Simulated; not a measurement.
# Gd2S, PBE: a self-consistent calculation at fixed positions

Program: an electronic-structure code (development build), plane waves with its own PAW datasets. The cell is a known structure type with other elements put in, then strained and with its atoms displaced. It was generated, and needn't be a real material.

## Input

Lengths are in Å, energies in eV and positions fractional. Keys for the starting density, mixing and convergence are left out.

```yaml
crystal:
  lattice:
    - [0.018722, 3.387958, 3.421063]
    - [3.373369, 0.049325, 3.39046]
    - [3.42142, 3.405406, 0.001274]
  atoms:
    - { symbol: Gd, position: [0.255694, 0.238735, 0.262764] }
    - { symbol: Gd, position: [0.763051, 0.754306, 0.77513] }
    - { symbol: S, position: [0.970686, 0.994277, 0.004791] }
kpoints:
  mp_grid: { grid: [5, 5, 5], shift: [0.0, 0.0, 0.5] }
magnetization:
  spin_polarized: false
scf:
  occupations: { method: fermi_dirac }
  lower_state_search: "off"
hamiltonian:
  pseudopotentials: { kind: paw }
  xc: pbe
basis:
  ecutwfc: 420
```

## Result

- Free energy: -19555.7348 eV per cell, -6518.5783 eV per atom (its zero depends on the PAW datasets)
- Energy extrapolated to zero smearing: -19554.9400 eV per cell
- Valence electrons: 42
- k-points at the start of the run: 63
- Spin: not polarised

Electrons near each atom are the smooth valence density's integral over a sphere (radii in Å: Gd 1.40, S 1.32). The spheres may overlap, only waves up to 11 Å⁻¹ are summed, and the values aren't ionic charges.

| Atom | Electrons |
|---|---|
| Gd 1 | 15.96 |
| Gd 2 | 15.97 |
| S 3 | 5.43 |

Long-wave Fourier components of the smooth valence density, as its integral over the cell times exp(-iG·r), in electrons:

| h k l | d, Å | Re | Im |
|---|---|---|---|
| 1 1 1 | 3.939 | 0.78 | 1.17 |
| 0 0 1 | 3.937 | 4.68 | -0.22 |
| 1 0 0 | 3.910 | 4.18 | 0.66 |
| 0 1 0 | 3.863 | 4.84 | 0.16 |
| 1 1 0 | 3.405 | -20.0 | 1.62 |
| 0 1 1 | 3.387 | -19.7 | 2.28 |
| 1 0 1 | 3.371 | -19.5 | 4.63 |
| 1 1 2 | 2.414 | 17.9 | -4.32 |
| 1 0 -1 | 2.412 | 18.7 | 1.38 |
| 2 1 1 | 2.407 | 18.0 | -3.00 |
| 1 2 1 | 2.391 | 18.1 | -1.86 |
| 0 1 -1 | 2.384 | 18.3 | 2.48 |
| 1 -1 0 | 2.366 | 18.2 | -1.12 |
| 0 1 2 | 2.057 | -0.86 | 0.37 |

This state isn't known to be the ground state.
